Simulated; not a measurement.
# H6O4Li2, r2SCAN: a self-consistent calculation at fixed positions

Program: an electronic-structure code (development build), plane waves with its own PAW datasets. The cell is strained, with displaced atoms. It was generated, and needn't be a real material.

## Input

Lengths are in Å, energies in eV and positions fractional. Keys for the starting density, mixing and convergence are left out.

```yaml
crystal:
  lattice:
    - [3.602474, 4.046711, -0.00875]
    - [3.604234, -4.048281, 0.004248]
    - [1.084027, 0.004472, -2.926462]
  atoms:
    - { symbol: H, position: [0.225806, 0.992771, 0.991996] }
    - { symbol: H, position: [0.01199, 0.778068, 0.004417] }
    - { symbol: H, position: [0.77709, 0.011207, 0.003081] }
    - { symbol: H, position: [0.992388, 0.226156, 0.994921] }
    - { symbol: O, position: [0.206963, 0.787696, 0.008031] }
    - { symbol: O, position: [0.800725, 0.205358, 0.001234] }
    - { symbol: Li, position: [0.352241, 0.650591, 0.497387] }
    - { symbol: Li, position: [0.655819, 0.3508, 0.500539] }
    - { symbol: H, position: [0.240701, 0.239404, 0.363191] }
    - { symbol: H, position: [0.761847, 0.76143, 0.631441] }
    - { symbol: O, position: [0.284158, 0.285515, 0.601745] }
    - { symbol: O, position: [0.711197, 0.711252, 0.398421] }
kpoints:
  mp_grid: { grid: [4, 4, 6], shift: [0.0, 0.0, 0.0] }
magnetization:
  spin_polarized: false
scf:
  occupations: { method: fermi_dirac }
  lower_state_search: "off"
hamiltonian:
  pseudopotentials: { kind: paw }
  xc: r2scan
basis:
  ecutwfc: 500
```

## Result

- Free energy: -2784.4765 eV per cell, -232.0397 eV per atom (its zero depends on the PAW datasets)
- Energy extrapolated to zero smearing: -2784.4765 eV per cell
- Valence electrons: 36
- k-points at the start of the run: 52
- Spin: not polarised

Electrons near each atom are the smooth valence density's integral over a sphere (radii in Å: H 0.66, O 0.95, Li 1.40). The spheres may overlap, only waves up to 11 Å⁻¹ are summed, and the values aren't ionic charges.

| Atom | Electrons |
|---|---|
| H 1 | 0.80 |
| H 2 | 0.87 |
| H 3 | 0.89 |
| H 4 | 0.93 |
| O 5 | 5.91 |
| O 6 | 5.97 |
| Li 7 | 3.97 |
| Li 8 | 3.83 |
| H 9 | 1.23 |
| H 10 | 1.20 |
| O 11 | 5.95 |
| O 12 | 5.94 |

Long-wave Fourier components of the smooth valence density, as its integral over the cell times exp(-iG·r), in electrons:

| h k l | d, Å | Re | Im |
|---|---|---|---|
| 0 1 0 | 5.191 | -0.80 | 0.04 |
| 1 0 0 | 5.183 | -0.33 | -0.07 |
| 1 -1 0 | 4.048 | 1.81 | 0.47 |
| 1 1 0 | 3.378 | 4.32 | -0.36 |
| 0 0 1 | 2.926 | -1.04 | -0.27 |
| 1 0 1 | 2.904 | 11.9 | -0.08 |
| 0 1 1 | 2.899 | 12.0 | 0.03 |
| 1 1 1 | 2.731 | 10.0 | -0.09 |
| 0 2 0 | 2.595 | -16.4 | -0.46 |
| 2 0 0 | 2.592 | -16.2 | 0.18 |
| 1 -2 0 | 2.507 | -5.12 | 0.34 |
| 2 -1 0 | 2.505 | -5.21 | 0.23 |
| 1 -1 1 | 2.375 | -11.8 | 0.44 |
| 1 -1 -1 | 2.368 | -11.7 | 0.06 |

This state isn't known to be the ground state.
